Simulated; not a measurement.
# Hf2Se4, a composed functional: a self-consistent calculation at fixed positions

Program: an electronic-structure code (development build), plane waves with its own PAW datasets. The cell is a known structure type with other elements put in, then strained and with its atoms displaced. It was generated, and needn't be a real material.

## Input

Lengths are in Å, energies in eV and positions fractional. Keys for the starting density, mixing and convergence are left out.

```yaml
crystal:
  lattice:
    - [3.768878, 0.001012, -0.002471]
    - [0.001012, 3.77326, 0.002674]
    - [-0.005663, 0.00613, 8.635522]
  atoms:
    - { symbol: Hf, position: [0.061452, 0.497139, 0.259196] }
    - { symbol: Hf, position: [0.49037, 0.954561, 0.757927] }
    - { symbol: Se, position: [0.02731, 0.959366, 0.003519] }
    - { symbol: Se, position: [0.49084, 0.523326, 0.013259] }
    - { symbol: Se, position: [0.9981, 0.521745, 0.622727] }
    - { symbol: Se, position: [0.522581, 0.985091, 0.372054] }
kpoints:
  mp_grid: { grid: [5, 5, 2], shift: [0.0, 0.5, 0.5] }
magnetization:
  spin_polarized: false
scf:
  occupations: { method: gaussian, width: 0.0139 }
  lower_state_search: "off"
hamiltonian:
  pseudopotentials: { kind: paw }
  xc: { exchange: { slater: 0.19, rpbe: 0.81 }, correlation: vwn5 }
basis:
  ecutwfc: 420
```

## Result

- Free energy: -53465.6508 eV per cell, -8910.9418 eV per atom (its zero depends on the PAW datasets)
- Energy extrapolated to zero smearing: -53465.6501 eV per cell
- Valence electrons: 116
- k-points at the start of the run: 25
- Spin: not polarised

Electrons near each atom are the smooth valence density's integral over a sphere (radii in Å: Hf 1.40, Se 1.40). The spheres may overlap, only waves up to 11 Å⁻¹ are summed, and the values aren't ionic charges.

| Atom | Electrons |
|---|---|
| Hf 1 | 23.89 |
| Hf 2 | 23.85 |
| Se 3 | 15.35 |
| Se 4 | 15.37 |
| Se 5 | 15.12 |
| Se 6 | 15.17 |

Long-wave Fourier components of the smooth valence density, as the integral over the cell of the density times exp(-iG·r), in electrons:

| h k l | d, Å | Re | Im |
|---|---|---|---|
| 0 0 1 | 8.636 | 8.63 | -1.93 |
| 0 0 2 | 4.318 | -15.7 | 1.73 |
| 0 1 0 | 3.773 | -1.01 | 13.0 |
| 1 0 0 | 3.769 | -1.46 | -9.57 |
| 0 1 1 | 3.459 | -3.80 | 23.9 |
| 1 0 -1 | 3.456 | 2.55 | 15.1 |
| 0 1 -1 | 3.456 | 7.81 | -17.9 |
| 1 0 1 | 3.453 | -7.38 | -22.3 |
| 0 0 3 | 2.878 | 36.3 | -2.62 |
| 0 1 2 | 2.843 | 0.28 | 21.7 |
| 1 0 -2 | 2.841 | 2.60 | 24.5 |
| 0 1 -2 | 2.839 | -0.50 | -22.3 |
| 1 0 2 | 2.837 | 1.19 | -14.8 |
| 1 1 0 | 2.667 | -29.9 | 2.01 |

This state isn't known to be the ground state.
